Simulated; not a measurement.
# PdF6Zn, PBE: a self-consistent calculation at fixed positions

Program: an electronic-structure code (development build), plane waves with its own PAW datasets. The cell is a known structure type with other elements put in, then strained and with its atoms displaced. It was generated, and needn't be a real material.

## Input

Lengths are in Å, energies in eV and positions fractional. Keys for the starting density, mixing and convergence are left out.

```yaml
crystal:
  lattice:
    - [2.423563, 4.251214, -0.034013]
    - [-2.436806, 4.25886, 0.064346]
    - [-0.086571, -2.820491, 4.44871]
  atoms:
    - { symbol: Pd, position: [0.994069, 0.018328, 0.990616] }
    - { symbol: F, position: [0.263434, 0.657272, 0.750268] }
    - { symbol: F, position: [0.820086, 0.262724, 0.767619] }
    - { symbol: F, position: [0.626617, 0.847152, 0.76704] }
    - { symbol: F, position: [0.789536, 0.36422, 0.266518] }
    - { symbol: F, position: [0.120722, 0.763341, 0.257873] }
    - { symbol: F, position: [0.393944, 0.134344, 0.268048] }
    - { symbol: Zn, position: [0.548198, 0.475061, 0.474715] }
kpoints:
  mp_grid: { grid: [5, 5, 4], shift: [0.5, 0.0, 0.5] }
magnetization:
  spin_polarized: false
scf:
  occupations: { method: fermi_dirac }
  lower_state_search: "off"
hamiltonian:
  pseudopotentials: { kind: paw }
  xc: pbe
basis:
  ecutwfc: 420
```

## Result

- Free energy: -15135.9695 eV per cell, -1891.9962 eV per atom (its zero depends on the PAW datasets)
- Energy extrapolated to zero smearing: -15135.9686 eV per cell
- Valence electrons: 72
- k-points at the start of the run: 50
- Spin: not polarised

Electrons near each atom are the smooth valence density's integral over a sphere (radii in Å: Pd 1.40, F 0.96, Zn 1.40). The spheres may overlap, only waves up to 11 Å⁻¹ are summed, and the values aren't ionic charges.

| Atom | Electrons |
|---|---|
| Pd 1 | 18.59 |
| F 2 | 6.70 |
| F 3 | 6.97 |
| F 4 | 6.71 |
| F 5 | 6.85 |
| F 6 | 6.72 |
| F 7 | 6.72 |
| Zn 8 | 13.03 |

Long-wave Fourier components of the smooth valence density, as its integral over the cell times exp(-iG·r), in electrons:

| h k l | d, Å | Re | Im |
|---|---|---|---|
| 0 0 1 | 4.456 | 4.18 | -0.74 |
| 0 1 0 | 4.073 | 4.35 | -2.00 |
| 1 1 -1 | 4.046 | 3.20 | -1.85 |
| 1 0 0 | 3.982 | 3.42 | 4.97 |
| 1 0 -1 | 3.616 | 26.4 | -0.01 |
| 1 1 0 | 3.601 | 28.0 | -3.24 |
| 0 1 -1 | 3.510 | 28.2 | -0.75 |
| 0 1 1 | 2.672 | 12.0 | 1.61 |
| 1 1 -2 | 2.619 | 10.2 | -4.57 |
| 1 0 1 | 2.579 | 12.8 | -1.92 |
| 1 2 -1 | 2.453 | 2.57 | -6.21 |
| 2 1 -1 | 2.446 | 7.02 | -1.88 |
| 1 -1 0 | 2.429 | 1.12 | -3.20 |
| 1 0 -2 | 2.291 | 5.20 | 2.80 |

This state isn't known to be the ground state.
